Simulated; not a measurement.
# NiLi2OBr, PBE +U with spin-orbit coupling: a self-consistent calculation at fixed positions

Program: an electronic-structure code (development build), plane waves with its own PAW datasets. The cell is a crystal's, with a point defect. It was generated, and needn't be a real material.

## Input

Lengths are in Å, energies in eV and positions fractional. Keys for the starting density, mixing and convergence are left out.

```yaml
crystal:
  lattice:
    - [-0.025585, 3.204333, 0.006387]
    - [4.22547, -0.03446, -0.020647]
    - [2.124836, 1.574565, -5.33478]
  atoms:
    - { symbol: Ni, position: [0.022618, 0.510993, 0.024319], spin: 2, spin_axis: [0.35686, 0.26444, -0.89595] }
    - { symbol: Li, position: [0.368534, 0.868024, 0.374675] }
    - { symbol: Li, position: [0.774742, 0.118529, 0.590011] }
    - { symbol: O, position: [0.398207, 0.314026, 0.25228] }
    - { symbol: Br, position: [0.714322, 0.637466, 0.682325] }
kpoints:
  mp_grid: { grid: [6, 5, 4], shift: [0.0, 0.0, 0.5] }
magnetization:
  noncollinear: true
  spin_orbit: true
scf:
  occupations: { method: fermi_dirac }
hamiltonian:
  pseudopotentials: { kind: paw_fr }
  xc: pbe
  hubbard:
    projectors: all-electron-ortho-atomic
    sites: [{ species: Ni, l: d, u: 4.52, j: 0.74 }]
basis:
  ecutwfc: 420
```

## Result

- Free energy: -9599.9278 eV per cell, -1919.9856 eV per atom (its zero depends on the PAW datasets)
- Energy extrapolated to zero smearing: -9599.9278 eV per cell
- Valence electrons: 37
- k-points at the start of the run: 120
- Spin: spinor wavefunctions
- Total spin moment of the cell: about (-0.1, -0.2, -0.9) μB

Electrons near each atom are the smooth valence density's integral over a sphere (radii in Å: Ni 1.38, Li 1.40, O 0.95, Br 1.40). The spheres may overlap, only waves up to 11 Å⁻¹ are summed, and the values aren't ionic charges. The spin moments are the program's own, under a smooth weight round each atom that overlaps its neighbours', so an atom can show some of a neighbour's spin and they needn't add up to the total.

| Atom | Electrons | Spin moment (x, y, z), μB |
|---|---|---|
| Ni 1 | 17.59 | -0.05, -0.22, -0.82 |
| Li 2 | 3.72 | 0.00, 0.00, -0.01 |
| Li 3 | 3.55 | 0.00, 0.00, -0.01 |
| O 4 | 5.62 | -0.01, -0.03, -0.10 |
| Br 5 | 6.45 | 0.00, -0.01, -0.04 |

Eigenvalues of the Hubbard occupation matrices (spin and orbital together):

- Ni 1 3d: 0.12 0.90 0.94 0.97 0.98 0.98 0.99 0.99 0.99 0.99

Long-wave Fourier components of the smooth valence density, as its integral over the cell times exp(-iG·r), in electrons:

| h k l | d, Å | Re | Im |
|---|---|---|---|
| 0 0 1 | 5.327 | 10.1 | -3.78 |
| 0 1 1 | 3.940 | -21.8 | 1.53 |
| 0 1 0 | 3.915 | -16.7 | -0.43 |
| 1 0 0 | 3.071 | 8.33 | -1.33 |
| 1 0 1 | 3.065 | 6.78 | -1.58 |
| 0 1 2 | 2.732 | -9.63 | 8.03 |
| 0 1 -1 | 2.706 | -10.2 | -1.77 |
| 0 0 2 | 2.664 | 7.48 | -5.25 |
| 1 -1 0 | 2.573 | -9.91 | -0.65 |
| 1 1 1 | 2.533 | -8.86 | 5.80 |
| 1 0 -1 | 2.384 | 18.3 | -4.67 |
| 1 0 2 | 2.374 | 18.2 | -4.47 |
| 1 -1 -1 | 2.325 | -8.56 | -0.56 |
| 1 -1 1 | 2.309 | -12.2 | 0.57 |

This state isn't known to be the ground state.
